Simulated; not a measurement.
# O2Cl2Ti2, r2SCANh: a self-consistent calculation at fixed positions

Program: an electronic-structure code (development build), plane waves with its own PAW datasets. The cell is strained, with displaced atoms. It was generated, and needn't be a real material.

## Input

Lengths are in Å, energies in eV and positions fractional. Keys for the starting density, mixing and convergence are left out.

```yaml
crystal:
  lattice:
    - [3.816494, 0.043951, -0.100944]
    - [0.039017, 3.446657, -0.016868]
    - [-0.2145, -0.040375, 8.320507]
  atoms:
    - { symbol: O, position: [0.719836, 0.720653, 0.944099], spin: 0.0 }
    - { symbol: O, position: [0.26202, 0.240839, 0.045631], spin: 0.0 }
    - { symbol: Cl, position: [0.274656, 0.262116, 0.652605], spin: 0.0 }
    - { symbol: Cl, position: [0.735085, 0.727631, 0.341281], spin: 0.0 }
    - { symbol: Ti, position: [0.248098, 0.786366, 0.898328], spin: 1.0 }
    - { symbol: Ti, position: [0.76082, 0.227235, 0.110578], spin: 1.0 }
kpoints:
  mp_grid: { grid: [5, 5, 2], shift: [0, 0, 0] }
magnetization:
  spin_polarized: true
scf:
  occupations: { method: fermi_dirac }
hamiltonian:
  pseudopotentials: { kind: paw }
  xc: r2scanh
basis:
  ecutwfc: 500
```

## Result

- Free energy: -8321.2404 eV per cell, -1386.8734 eV per atom (its zero depends on the PAW datasets)
- Energy extrapolated to zero smearing: -8321.2396 eV per cell
- Valence electrons: 50
- k-points at the start of the run: 26
- Spin: collinear
- Total spin moment of the cell: about 2.0 μB

Electrons near each atom are the smooth valence density's integral over a sphere (radii in Å: O 0.95, Cl 1.28, Ti 1.40). The spheres may overlap, only waves up to 11 Å⁻¹ are summed, and the values aren't ionic charges. The spin moments are the program's own, from other spheres that don't overlap.

| Atom | Electrons | Spin moment, μB |
|---|---|---|
| O 1 | 5.82 | -0.01 |
| O 2 | 5.84 | 0.00 |
| Cl 3 | 6.18 | 0.00 |
| Cl 4 | 6.19 | 0.00 |
| Ti 5 | 11.32 | 0.62 |
| Ti 6 | 11.03 | 0.73 |

Long-wave Fourier components of the smooth valence density, as its integral over the cell times exp(-iG·r), in electrons:

| h k l | d, Å | Re | Im |
|---|---|---|---|
| 0 0 1 | 8.312 | 20.9 | -0.22 |
| 0 0 2 | 4.156 | 8.75 | 0.12 |
| 1 0 0 | 3.812 | -1.88 | -0.06 |
| 1 0 -1 | 3.535 | -14.1 | 0.41 |
| 0 1 0 | 3.446 | 1.39 | -0.23 |
| 1 0 1 | 3.398 | 13.3 | -1.04 |
| 0 1 -1 | 3.193 | 7.71 | 0.00 |
| 0 1 1 | 3.173 | -3.53 | 0.32 |
| 1 0 -2 | 2.885 | -2.85 | -0.85 |
| 0 0 3 | 2.771 | 5.60 | 1.32 |
| 1 0 2 | 2.739 | 2.13 | -1.93 |
| 0 1 -2 | 2.664 | 23.1 | 0.40 |
| 0 1 2 | 2.641 | -21.8 | -0.20 |
| 1 1 0 | 2.585 | -0.57 | -2.36 |

This state isn't known to be the ground state. A hybrid can settle in a wrong state on a partly filled d or f shell, so these values are doubtful.
